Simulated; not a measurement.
# Eu2Si4Al4, r2SCAN: a self-consistent calculation at fixed positions

Program: an electronic-structure code (development build), plane waves with its own PAW datasets. The cell matches entry 1519097 of the Crystallography Open Database, at 1.042 times its volume per atom.

## Input

Lengths are in Å, energies in eV and positions fractional. Keys for the starting density, mixing and convergence are left out.

```yaml
crystal:
  lattice:
    - [4.23930765, 0.0, 7.36023301]
    - [-2.11965382, 3.67134587, 0.0]
    - [4.23930765, 0.0, -7.36023301]
  atoms:
    - { symbol: Eu, position: [0.0, 0.0, 0.0] }
    - { symbol: Eu, position: [0.5, 0.0, 0.5] }
    - { symbol: Si, position: [0.297515, 0.66667, 0.035815] }
    - { symbol: Si, position: [0.797515, 0.66667, 0.535815] }
    - { symbol: Si, position: [0.202485, 0.33333, 0.464185] }
    - { symbol: Si, position: [0.702485, 0.33333, 0.964185] }
    - { symbol: Al, position: [0.481565, 0.66667, 0.851765] }
    - { symbol: Al, position: [0.981565, 0.66667, 0.351765] }
    - { symbol: Al, position: [0.018435, 0.33333, 0.648235] }
    - { symbol: Al, position: [0.518435, 0.33333, 0.148235] }
kpoints:
  mp_grid: { grid: [3, 5, 3], shift: [0.0, 0.5, 0.0] }
magnetization:
  spin_polarized: true
scf:
  occupations: { method: fermi_dirac }
hamiltonian:
  pseudopotentials: { kind: paw }
  xc: r2scan
basis:
  ecutwfc: 500
```

## Result

- Free energy: -22282.1597 eV per cell, -2228.2160 eV per atom (its zero depends on the PAW datasets)
- Energy extrapolated to zero smearing: -22282.0939 eV per cell
- Valence electrons: 62
- k-points at the start of the run: 23 (the crystal's symmetry wasn't imposed)
- Spin: collinear
- Total spin moment of the cell: about 13.8 μB

Electrons near each atom are the smooth valence density's integral over a sphere (radii in Å: Eu 1.40, Si 1.40, Al 1.40). The spheres may overlap, only waves up to 11 Å⁻¹ are summed, and the values aren't ionic charges. The spin moments are the program's own, from other spheres that don't overlap.

| Atom | Electrons | Spin moment, μB |
|---|---|---|
| Eu 1 | 14.80 | 6.78 |
| Eu 2 | 14.80 | 6.78 |
| Si 3 | 3.38 | -0.03 |
| Si 4 | 3.38 | -0.03 |
| Si 5 | 3.38 | -0.03 |
| Si 6 | 3.38 | -0.03 |
| Al 7 | 1.99 | -0.01 |
| Al 8 | 1.99 | -0.01 |
| Al 9 | 1.99 | -0.01 |
| Al 10 | 1.99 | -0.01 |

Long-wave Fourier components of the smooth valence density, as its integral over the cell times exp(-iG·r), in electrons:

| h k l | d, Å | Re | Im |
|---|---|---|---|
| 1 0 -1 | 7.360 | 23.0 | 0.00 |
| 2 0 -2 | 3.680 | 15.3 | 0.00 |
| 1 0 1 | 3.671 | 17.2 | 0.00 |
| 1 -1 1 | 3.671 | 17.2 | 0.00 |
| 0 1 0 | 3.671 | 17.2 | 0.00 |
| 0 0 2 | 3.285 | 25.2 | 0.00 |
| 2 0 0 | 3.285 | 18.8 | 0.00 |
| 0 1 -2 | 3.285 | 18.8 | 0.00 |
| 2 -1 0 | 3.285 | 25.3 | 0.00 |
| 1 1 -1 | 3.285 | 25.2 | 0.00 |
| 1 -1 -1 | 3.285 | 18.8 | 0.00 |
| 1 0 -3 | 2.599 | 18.6 | 0.00 |
| 3 0 -1 | 2.599 | 18.0 | 0.00 |
| 1 1 -3 | 2.599 | 18.0 | 0.00 |

This state isn't known to be the ground state.
